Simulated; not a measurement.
# LaSi2IrGa, r2SCAN: a self-consistent calculation at fixed positions

Program: an electronic-structure code (development build), plane waves with its own PAW datasets. The cell is a crystal's, with a point defect. It was generated, and needn't be a real material.

## Input

Lengths are in Å, energies in eV and positions fractional. Keys for the starting density, mixing and convergence are left out.

```yaml
crystal:
  lattice:
    - [0.013121, 4.226583, -0.00234]
    - [4.187523, 0.013121, 0.005788]
    - [2.093672, 2.122541, -4.789213]
  atoms:
    - { symbol: La, position: [0.994718, 0.007252, 0.981703] }
    - { symbol: Si, position: [0.76379, 0.236933, 0.477881] }
    - { symbol: Si, position: [0.291019, 0.789987, 0.45178] }
    - { symbol: Ir, position: [0.641673, 0.687305, 0.683287] }
    - { symbol: Ga, position: [0.40416, 0.431581, 0.171174] }
kpoints:
  mp_grid: { grid: [5, 5, 4], shift: [0.0, 0.5, 0.5] }
magnetization:
  spin_polarized: false
scf:
  occupations: { method: fermi_dirac }
  lower_state_search: "off"
hamiltonian:
  pseudopotentials: { kind: paw }
  xc: r2scan
basis:
  ecutwfc: 500
```

## Result

- Free energy: -23285.0935 eV per cell, -4657.0187 eV per atom (its zero depends on the PAW datasets)
- Energy extrapolated to zero smearing: -23285.0770 eV per cell
- Valence electrons: 49
- k-points at the start of the run: 50
- Spin: not polarised

Electrons near each atom are the smooth valence density's integral over a sphere (radii in Å: La 1.40, Si 1.40, Ir 1.40, Ga 1.40). The spheres may overlap, only waves up to 11 Å⁻¹ are summed, and the values aren't ionic charges.

| Atom | Electrons |
|---|---|
| La 1 | 8.33 |
| Si 2 | 4.04 |
| Si 3 | 3.83 |
| Ir 4 | 16.64 |
| Ga 5 | 12.66 |

Long-wave Fourier components of the smooth valence density, as its integral over the cell times exp(-iG·r), in electrons:

| h k l | d, Å | Re | Im |
|---|---|---|---|
| 0 0 1 | 4.791 | 2.05 | 2.52 |
| 1 0 1 | 3.869 | -9.02 | -5.44 |
| 1 0 0 | 3.865 | -10.8 | 4.00 |
| 0 1 0 | 3.841 | -7.69 | 6.75 |
| 0 1 1 | 3.833 | -11.2 | -2.36 |
| 1 1 1 | 2.984 | 20.8 | -0.70 |
| 1 -1 0 | 2.966 | 20.1 | 4.93 |
| 1 0 2 | 2.550 | 11.0 | 8.68 |
| 1 0 -1 | 2.547 | 11.9 | -6.42 |
| 0 1 -1 | 2.543 | 10.3 | -8.90 |
| 0 1 2 | 2.536 | 11.8 | 5.93 |
| 1 1 0 | 2.534 | 4.12 | -0.48 |
| 1 1 2 | 2.531 | 4.68 | 1.17 |
| 1 -1 1 | 2.525 | 3.52 | 0.40 |

This state isn't known to be the ground state.
